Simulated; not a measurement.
# Ni4S4Tl2, r2SCAN: a self-consistent calculation at fixed positions

Program: an electronic-structure code (development build), plane waves with its own PAW datasets. The cell is a slab in vacuum. It was generated, and needn't be a real material.

## Input

Lengths are in Å, energies in eV and positions fractional. Keys for the starting density, mixing and convergence are left out.

```yaml
crystal:
  lattice:
    - [5.534577, 0.0, 0.0]
    - [2.767365, -6.479026, 0.0]
    - [0.0, 0.0, 14.706181]
  atoms:
    - { symbol: Ni, position: [0.874004, 0.490045, 0.047004] }
    - { symbol: Ni, position: [0.375408, 0.519552, 0.226139] }
    - { symbol: Ni, position: [0.364441, 0.518137, 0.043141] }
    - { symbol: Ni, position: [0.891611, 0.512326, 0.233283] }
    - { symbol: S, position: [0.751628, 0.286375, 0.142641] }
    - { symbol: S, position: [0.230366, 0.294159, 0.323308] }
    - { symbol: S, position: [0.007265, 0.754944, 0.135137] }
    - { symbol: S, position: [0.505649, 0.739222, 0.330807] }
    - { symbol: Tl, position: [0.380577, 0.01302, 0.146512] }
    - { symbol: Tl, position: [0.91969, 0.00491, 0.319557] }
kpoints:
  mp_grid: { grid: [4, 3, 1], shift: [0.0, 0.0, 0.0] }
magnetization:
  spin_polarized: false
scf:
  occupations: { method: fermi_dirac }
  lower_state_search: "off"
hamiltonian:
  pseudopotentials: { kind: paw }
  xc: r2scan
basis:
  ecutwfc: 500
```

## Result

- Free energy: -49918.2321 eV per cell, -4991.8232 eV per atom (its zero depends on the PAW datasets)
- Energy extrapolated to zero smearing: -49917.9893 eV per cell
- Valence electrons: 122
- k-points at the start of the run: 7
- Spin: not polarised

Electrons near each atom are the smooth valence density's integral over a sphere (radii in Å: Ni 1.38, S 1.32, Tl 1.40). The spheres may overlap, only waves up to 11 Å⁻¹ are summed, and the values aren't ionic charges.

| Atom | Electrons |
|---|---|
| Ni 1 | 17.21 |
| Ni 2 | 17.34 |
| Ni 3 | 17.13 |
| Ni 4 | 17.38 |
| S 5 | 5.27 |
| S 6 | 5.14 |
| S 7 | 5.22 |
| S 8 | 5.09 |
| Tl 9 | 11.17 |
| Tl 10 | 11.14 |

Long-wave Fourier components of the smooth valence density, as its integral over the cell times exp(-iG·r), in electrons:

| h k l | d, Å | Re | Im |
|---|---|---|---|
| 0 0 1 | 14.706 | 42.8 | -85.7 |
| 0 0 2 | 7.353 | -22.3 | -30.8 |
| 0 1 0 | 6.479 | -47.5 | 3.29 |
| 0 1 1 | 5.929 | -31.1 | 26.8 |
| 0 1 -1 | 5.929 | -36.1 | -25.1 |
| 1 1 0 | 5.090 | 2.14 | -2.73 |
| 1 0 0 | 5.090 | 3.71 | -4.00 |
| 0 0 3 | 4.902 | 10.7 | 0.87 |
| 0 1 2 | 4.861 | -3.56 | 21.4 |
| 0 1 -2 | 4.861 | -4.55 | -24.0 |
| 1 1 1 | 4.810 | -3.30 | -3.17 |
| 1 1 -1 | 4.810 | -0.17 | -1.16 |
| 1 0 1 | 4.810 | -5.57 | -6.45 |
| 1 0 -1 | 4.810 | -0.26 | 0.61 |

This state isn't known to be the ground state.
